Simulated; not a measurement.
# ScNi, PBE: a self-consistent calculation at fixed positions

Program: an electronic-structure code (development build), plane waves with its own PAW datasets. The cell is a known structure type with other elements put in, then strained and with its atoms displaced. It was generated, and needn't be a real material.

## Input

Lengths are in Å, energies in eV and positions fractional. Keys for the starting density, mixing and convergence are left out.

```yaml
crystal:
  lattice:
    - [3.135491, 0.005246, -0.024846]
    - [0.005246, 3.224157, -0.042779]
    - [-0.024846, -0.042779, 3.14046]
  atoms:
    - { symbol: Sc, position: [0.979526, 0.934711, 0.990602] }
    - { symbol: Ni, position: [0.429754, 0.514677, 0.517635] }
kpoints:
  mp_grid: { grid: [6, 6, 6], shift: [0.5, 0.0, 0.0] }
magnetization:
  spin_polarized: false
scf:
  occupations: { method: fermi_dirac }
  lower_state_search: "off"
hamiltonian:
  pseudopotentials: { kind: paw }
  xc: pbe
basis:
  ecutwfc: 420
```

## Result

- Free energy: -7976.3866 eV per cell, -3988.1933 eV per atom (its zero depends on the PAW datasets)
- Energy extrapolated to zero smearing: -7976.3648 eV per cell
- Valence electrons: 29
- k-points at the start of the run: 108
- Spin: not polarised

Electrons near each atom are the smooth valence density's integral over a sphere (radii in Å: Sc 1.40, Ni 1.38). The spheres may overlap, only waves up to 11 Å⁻¹ are summed, and the values aren't ionic charges.

| Atom | Electrons |
|---|---|
| Sc 1 | 9.73 |
| Ni 2 | 17.71 |

Long-wave Fourier components of the smooth valence density, as the integral over the cell of the density times exp(-iG·r), in electrons:

| h k l | d, Å | Re | Im |
|---|---|---|---|
| 0 1 0 | 3.223 | -7.90 | 4.02 |
| 0 0 1 | 3.139 | -7.30 | 1.95 |
| 1 0 0 | 3.135 | -6.08 | -5.13 |
| 0 1 -1 | 2.280 | 16.1 | 1.86 |
| 1 1 0 | 2.251 | 14.8 | 6.34 |
| 1 -1 0 | 2.244 | 14.3 | 4.52 |
| 1 0 -1 | 2.236 | 14.4 | 6.31 |
| 0 1 1 | 2.219 | 15.2 | -0.20 |
| 1 0 1 | 2.201 | 15.2 | 4.51 |
| 1 1 -1 | 1.856 | -5.46 | -2.62 |
| 1 -1 1 | 1.832 | -5.25 | -4.74 |
| 1 -1 -1 | 1.819 | -4.27 | -6.92 |
| 1 1 1 | 1.804 | -6.31 | -0.26 |
| 0 2 0 | 1.612 | 10.3 | 0.47 |

This state isn't known to be the ground state. Spin polarisation was switched off, and a magnetic state may lie much lower.
